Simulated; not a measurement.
# Co3Cr, r2SCAN: a self-consistent calculation at fixed positions

Program: an electronic-structure code (development build), plane waves with its own PAW datasets. The cell is a known structure type with other elements put in, then strained and with its atoms displaced. It was generated, and needn't be a real material.

## Input

Lengths are in Å, energies in eV and positions fractional. Keys for the starting density, mixing and convergence are left out.

```yaml
crystal:
  lattice:
    - [3.465218, -0.005059, -0.002554]
    - [-0.005059, 3.492159, 0.002993]
    - [-0.002554, 0.002993, 3.460003]
  atoms:
    - { symbol: Co, position: [0.029849, 0.505013, 0.470524] }
    - { symbol: Co, position: [0.49147, 0.010665, 0.502372] }
    - { symbol: Co, position: [0.488199, 0.479975, 0.986421] }
    - { symbol: Cr, position: [0.979764, 0.017855, 0.001048] }
kpoints:
  mp_grid: { grid: [5, 5, 5], shift: [0.5, 0.0, 0.5] }
magnetization:
  spin_polarized: false
scf:
  occupations: { method: methfessel_paxton, width: 0.1182 }
  lower_state_search: "off"
hamiltonian:
  pseudopotentials: { kind: paw }
  xc: r2scan
basis:
  ecutwfc: 500
```

## Result

- Free energy: -18775.7826 eV per cell, -4693.9456 eV per atom (its zero depends on the PAW datasets)
- Energy extrapolated to zero smearing: -18775.7828 eV per cell
- Valence electrons: 65
- k-points at the start of the run: 63
- Spin: not polarised

Electrons near each atom are the smooth valence density's integral over a sphere (radii in Å: Co 1.39, Cr 1.40). The spheres may overlap, only waves up to 11 Å⁻¹ are summed, and the values aren't ionic charges.

| Atom | Electrons |
|---|---|
| Co 1 | 17.36 |
| Co 2 | 17.37 |
| Co 3 | 17.39 |
| Cr 4 | 14.05 |

Long-wave Fourier components of the smooth valence density, as its integral over the cell times exp(-iG·r), in electrons:

| h k l | d, Å | Re | Im |
|---|---|---|---|
| 0 1 0 | 3.492 | -3.25 | -3.35 |
| 1 0 0 | 3.465 | -3.54 | -2.95 |
| 0 0 1 | 3.460 | -3.09 | -1.21 |
| 1 -1 0 | 2.463 | -3.22 | 1.72 |
| 0 1 1 | 2.460 | -3.10 | -0.68 |
| 1 1 0 | 2.456 | -3.15 | 4.94 |
| 0 1 -1 | 2.456 | -3.48 | -3.15 |
| 1 0 -1 | 2.450 | -2.52 | 6.05 |
| 1 0 1 | 2.447 | -3.11 | -0.37 |
| 1 -1 -1 | 2.009 | 34.3 | -1.62 |
| 1 -1 1 | 2.005 | 34.9 | 3.11 |
| 1 1 1 | 2.003 | 34.7 | 2.15 |
| 1 1 -1 | 2.003 | 34.3 | -2.50 |
| 0 2 0 | 1.746 | 30.2 | -0.78 |

This state isn't known to be the ground state.
